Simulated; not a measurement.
# Na2Br2P2, r2SCAN: a self-consistent calculation at fixed positions

Program: an electronic-structure code (development build), plane waves with its own PAW datasets. The cell is a known structure type with other elements put in, then strained and with its atoms displaced. It was generated, and needn't be a real material.

## Input

Lengths are in Å, energies in eV and positions fractional. Keys for the starting density, mixing and convergence are left out.

```yaml
crystal:
  lattice:
    - [4.42926, 0.011011, 0.036504]
    - [0.011011, 4.391928, 0.035702]
    - [0.060877, 0.05954, 7.38576]
  atoms:
    - { symbol: Na, position: [0.000813, 0.99855, 0.995662] }
    - { symbol: Na, position: [0.512297, 0.50338, 0.006923] }
    - { symbol: Br, position: [0.498784, 0.9963, 0.665085] }
    - { symbol: Br, position: [0.996529, 0.50641, 0.348091] }
    - { symbol: P, position: [0.513689, 0.015049, 0.217685] }
    - { symbol: P, position: [0.995681, 0.503015, 0.785304] }
kpoints:
  mp_grid: { grid: [4, 4, 3], shift: [0.0, 0.0, 0.5] }
magnetization:
  spin_polarized: false
scf:
  occupations: { method: fermi_dirac }
  lower_state_search: "off"
hamiltonian:
  pseudopotentials: { kind: paw }
  xc: r2scan
basis:
  ecutwfc: 500
```

## Result

- Free energy: -10078.3686 eV per cell, -1679.7281 eV per atom (its zero depends on the PAW datasets)
- Energy extrapolated to zero smearing: -10078.2369 eV per cell
- Valence electrons: 42
- k-points at the start of the run: 26
- Spin: not polarised

Electrons near each atom are the smooth valence density's integral over a sphere (radii in Å: Na 1.40, Br 1.40, P 1.39). The spheres may overlap, only waves up to 11 Å⁻¹ are summed, and the values aren't ionic charges.

| Atom | Electrons |
|---|---|
| Na 1 | 8.43 |
| Na 2 | 8.44 |
| Br 3 | 5.87 |
| Br 4 | 5.86 |
| P 5 | 3.99 |
| P 6 | 4.00 |

Long-wave Fourier components of the smooth valence density, as its integral over the cell times exp(-iG·r), in electrons:

| h k l | d, Å | Re | Im |
|---|---|---|---|
| 0 0 1 | 7.384 | 11.8 | 0.12 |
| 1 0 0 | 4.429 | 0.02 | 0.97 |
| 0 1 0 | 4.391 | 0.00 | 0.28 |
| 1 0 1 | 3.826 | 0.06 | -0.60 |
| 0 1 1 | 3.801 | 0.01 | 2.24 |
| 1 0 -1 | 3.771 | -0.47 | 1.74 |
| 0 1 -1 | 3.748 | 0.45 | -2.16 |
| 0 0 2 | 3.692 | 6.67 | 0.13 |
| 1 1 0 | 3.126 | 3.71 | -0.36 |
| 1 -1 0 | 3.111 | 3.74 | -0.72 |
| 1 1 1 | 2.903 | 15.5 | -0.76 |
| 1 -1 1 | 2.867 | 14.9 | -0.63 |
| 1 -1 -1 | 2.867 | 15.2 | -0.19 |
| 1 0 2 | 2.859 | 0.46 | 7.17 |

This state isn't known to be the ground state.
